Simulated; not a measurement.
# P4Nb4Zr4, a composed functional: a self-consistent calculation at fixed positions

Program: an electronic-structure code (development build), plane waves with its own PAW datasets. The cell is strained, with displaced atoms. It was generated, and needn't be a real material.

## Input

Lengths are in Å, energies in eV and positions fractional. Keys for the starting density, mixing and convergence are left out.

```yaml
crystal:
  lattice:
    - [7.054954, 0.136096, 0.27307]
    - [0.070569, 3.640901, -0.060972]
    - [0.330606, -0.142365, 8.263135]
  atoms:
    - { symbol: P, position: [0.252226, 0.263199, 0.640839] }
    - { symbol: P, position: [0.280237, 0.74728, 0.129577] }
    - { symbol: P, position: [0.728631, 0.323888, 0.859631] }
    - { symbol: P, position: [0.751614, 0.743486, 0.375785] }
    - { symbol: Nb, position: [0.161633, 0.252263, 0.963721] }
    - { symbol: Nb, position: [0.365518, 0.777328, 0.460982] }
    - { symbol: Nb, position: [0.647411, 0.284735, 0.588389] }
    - { symbol: Nb, position: [0.838179, 0.739548, 0.05781] }
    - { symbol: Zr, position: [0.027631, 0.244107, 0.325765] }
    - { symbol: Zr, position: [0.466752, 0.740821, 0.836698] }
    - { symbol: Zr, position: [0.533033, 0.277883, 0.152257] }
    - { symbol: Zr, position: [0.955573, 0.743739, 0.670851] }
kpoints:
  mp_grid: { grid: [3, 5, 3], shift: [0.5, 0.0, 0.0] }
magnetization:
  spin_polarized: false
scf:
  occupations: { method: fermi_dirac }
  lower_state_search: "off"
hamiltonian:
  pseudopotentials: { kind: paw }
  xc: { exchange: { slater: 0.15, b88: 0.85 }, correlation: lyp }
basis:
  ecutwfc: 420
```

## Result

- Free energy: -37863.8069 eV per cell, -3155.3172 eV per atom (its zero depends on the PAW datasets)
- Energy extrapolated to zero smearing: -37863.7038 eV per cell
- Valence electrons: 120
- k-points at the start of the run: 23
- Spin: not polarised

Electrons near each atom are the smooth valence density's integral over a sphere (radii in Å: P 1.39, Nb 1.40, Zr 1.40). The spheres may overlap, only waves up to 11 Å⁻¹ are summed, and the values aren't ionic charges.

| Atom | Electrons |
|---|---|
| P 1 | 4.98 |
| P 2 | 5.08 |
| P 3 | 5.26 |
| P 4 | 4.87 |
| Nb 5 | 11.54 |
| Nb 6 | 11.50 |
| Nb 7 | 11.66 |
| Nb 8 | 11.52 |
| Zr 9 | 10.06 |
| Zr 10 | 10.38 |
| Zr 11 | 10.27 |
| Zr 12 | 10.11 |

Long-wave Fourier components of the smooth valence density, as its integral over the cell times exp(-iG·r), in electrons:

| h k l | d, Å | Re | Im |
|---|---|---|---|
| 0 0 1 | 8.240 | 2.70 | 2.66 |
| 1 0 0 | 7.034 | -3.91 | 1.70 |
| 1 0 1 | 5.574 | 1.49 | -3.69 |
| 1 0 -1 | 5.151 | 4.71 | 2.21 |
| 0 0 2 | 4.120 | 10.3 | -6.59 |
| 1 0 2 | 3.685 | 10.0 | -2.14 |
| 0 1 0 | 3.637 | -4.38 | 0.43 |
| 2 0 0 | 3.517 | 5.63 | 2.02 |
| 1 0 -2 | 3.438 | -13.7 | -4.86 |
| 0 1 -1 | 3.373 | 4.48 | 0.11 |
| 2 0 1 | 3.332 | -1.35 | -3.21 |
| 1 1 0 | 3.286 | -0.38 | -4.68 |
| 0 1 1 | 3.284 | -8.07 | -3.31 |
| 1 -1 0 | 3.178 | 3.18 | -2.80 |

This state isn't known to be the ground state.
